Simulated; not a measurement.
# Si2Li2Ga2As4Nb2, PBE: a self-consistent calculation at fixed positions

Program: an electronic-structure code (development build), plane waves with its own PAW datasets. The cell is a stack of two films. It was generated, and needn't be a real material.

## Input

Lengths are in Å, energies in eV and positions fractional. Keys for the starting density, mixing and convergence are left out.

```yaml
crystal:
  lattice:
    - [3.795361, -0.020177, 0.078733]
    - [-1.919744, 4.295894, -0.072251]
    - [0.297403, -0.113593, 14.570201]
  atoms:
    - { symbol: Si, position: [0.356109, 0.270541, 0.174692] }
    - { symbol: Si, position: [0.652539, 0.903263, 0.423406] }
    - { symbol: Li, position: [0.698964, 0.920623, 0.06055] }
    - { symbol: Li, position: [0.015268, 0.606734, 0.305917] }
    - { symbol: Ga, position: [0.043803, 0.588984, 0.122913] }
    - { symbol: Ga, position: [0.335832, 0.263146, 0.359525] }
    - { symbol: As, position: [0.069695, 0.525417, 0.587201] }
    - { symbol: As, position: [0.763816, 0.96145, 0.609295] }
    - { symbol: Nb, position: [0.962699, 0.481106, 0.909839] }
    - { symbol: Nb, position: [0.147148, 0.796869, 0.728575] }
    - { symbol: As, position: [0.682906, 0.943462, 0.874826] }
    - { symbol: As, position: [0.391242, 0.375972, 0.769312] }
kpoints:
  mp_grid: { grid: [5, 4, 2], shift: [0.5, 0.0, 0.0] }
magnetization:
  spin_polarized: false
scf:
  occupations: { method: fermi_dirac }
  lower_state_search: "off"
hamiltonian:
  pseudopotentials: { kind: paw }
  xc: pbe
basis:
  ecutwfc: 420
```

## Result

- Free energy: -37775.0307 eV per cell, -3147.9192 eV per atom (its zero depends on the PAW datasets)
- Energy extrapolated to zero smearing: -37774.9252 eV per cell
- Valence electrons: 126
- k-points at the start of the run: 22
- Spin: not polarised

Electrons near each atom are the smooth valence density's integral over a sphere (radii in Å: Si 1.40, Li 1.40, Ga 1.40, As 1.40, Nb 1.40). The spheres may overlap, only waves up to 11 Å⁻¹ are summed, and the values aren't ionic charges.

| Atom | Electrons |
|---|---|
| Si 1 | 3.14 |
| Si 2 | 2.99 |
| Li 3 | 2.73 |
| Li 4 | 2.76 |
| Ga 5 | 12.09 |
| Ga 6 | 11.96 |
| As 7 | 14.22 |
| As 8 | 14.17 |
| Nb 9 | 11.32 |
| Nb 10 | 11.62 |
| As 11 | 14.34 |
| As 12 | 14.27 |

Long-wave Fourier components of the smooth valence density, as its integral over the cell times exp(-iG·r), in electrons:

| h k l | d, Å | Re | Im |
|---|---|---|---|
| 0 0 1 | 14.560 | -1.70 | 33.5 |
| 0 0 2 | 7.280 | -12.8 | -1.70 |
| 0 0 3 | 4.853 | -1.56 | 5.02 |
| 0 1 0 | 4.285 | -12.2 | 4.81 |
| 0 1 -1 | 4.128 | 4.29 | -0.48 |
| 0 1 1 | 4.094 | -14.0 | 11.0 |
| 0 1 -2 | 3.718 | -15.6 | -2.15 |
| 0 1 2 | 3.669 | 20.5 | 11.0 |
| 0 0 4 | 3.640 | -36.3 | -13.5 |
| 1 -1 0 | 3.481 | -9.95 | 10.5 |
| 1 0 0 | 3.456 | 14.2 | -4.48 |
| 1 -1 1 | 3.420 | -23.0 | -3.07 |
| 1 0 1 | 3.386 | -6.37 | 7.44 |
| 1 -1 -1 | 3.353 | 3.93 | 0.08 |

This state isn't known to be the ground state.
